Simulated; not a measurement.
# Fe2O2, r2SCAN: a self-consistent calculation at fixed positions

Program: an electronic-structure code (development build), plane waves with its own PAW datasets. The cell is a known structure type with other elements put in, at an estimated volume. It was generated, and needn't be a real material.

## Input

Lengths are in Å, energies in eV and positions fractional. Keys for the starting density, mixing and convergence are left out.

```yaml
crystal:
  lattice:
    - [0.0, 1.980136, 1.980136]
    - [3.960272, 0.0, 3.960272]
    - [1.980136, 1.980136, 0.0]
  atoms:
    - { symbol: Fe, position: [0.0, 0.0, 0.0] }
    - { symbol: Fe, position: [0.0, 0.5, 0.0] }
    - { symbol: O, position: [0.5, 0.25, 0.5] }
    - { symbol: O, position: [0.5, 0.75, 0.5] }
kpoints:
  mp_grid: { grid: [8, 4, 8], shift: [0.0, 0.0, 0.0] }
magnetization:
  spin_polarized: true
  magnetic_field: 31.87
scf:
  occupations: { method: fermi_dirac }
hamiltonian:
  pseudopotentials: { kind: paw }
  xc: r2scan
basis:
  ecutwfc: 500
```

## Result

- Free energy: -10107.1677 eV per cell, -2526.7919 eV per atom (its zero depends on the PAW datasets)
- Energy extrapolated to zero smearing: -10107.1355 eV per cell
- Valence electrons: 44
- k-points at the start of the run: 132 (the crystal's symmetry wasn't imposed)
- Spin: collinear
- Total spin moment of the cell: about 8.0 μB

Electrons near each atom are the smooth valence density's integral over a sphere (radii in Å: Fe 1.40, O 0.95). The spheres may overlap, only waves up to 11 Å⁻¹ are summed, and the values aren't ionic charges. The spin moments are the program's own, from other spheres that don't overlap.

| Atom | Electrons | Spin moment, μB |
|---|---|---|
| Fe 1 | 16.60 | 3.40 |
| Fe 2 | 16.60 | 3.40 |
| O 3 | 5.99 | 0.36 |
| O 4 | 5.99 | 0.36 |

Long-wave Fourier components of the smooth valence density, as its integral over the cell times exp(-iG·r), in electrons:

| h k l | d, Å | Re | Im |
|---|---|---|---|
| 0 0 1 | 2.287 | 11.8 | 0.00 |
| 0 2 0 | 2.287 | 11.8 | 0.00 |
| 1 0 0 | 2.287 | 11.8 | 0.00 |
| 1 2 1 | 2.287 | 11.8 | 0.00 |
| 0 2 1 | 1.980 | 22.9 | 0.00 |
| 1 0 1 | 1.980 | 22.9 | 0.00 |
| 1 2 0 | 1.980 | 22.9 | 0.00 |
| 0 2 -1 | 1.400 | 13.9 | 0.00 |
| 1 0 -1 | 1.400 | 13.9 | 0.00 |
| 1 2 2 | 1.400 | 13.9 | 0.00 |
| 1 4 1 | 1.400 | 13.9 | 0.00 |
| 1 -2 0 | 1.400 | 13.9 | 0.00 |
| 2 2 1 | 1.400 | 13.9 | 0.00 |
| 0 2 2 | 1.194 | 6.01 | 0.00 |

This state isn't known to be the ground state.
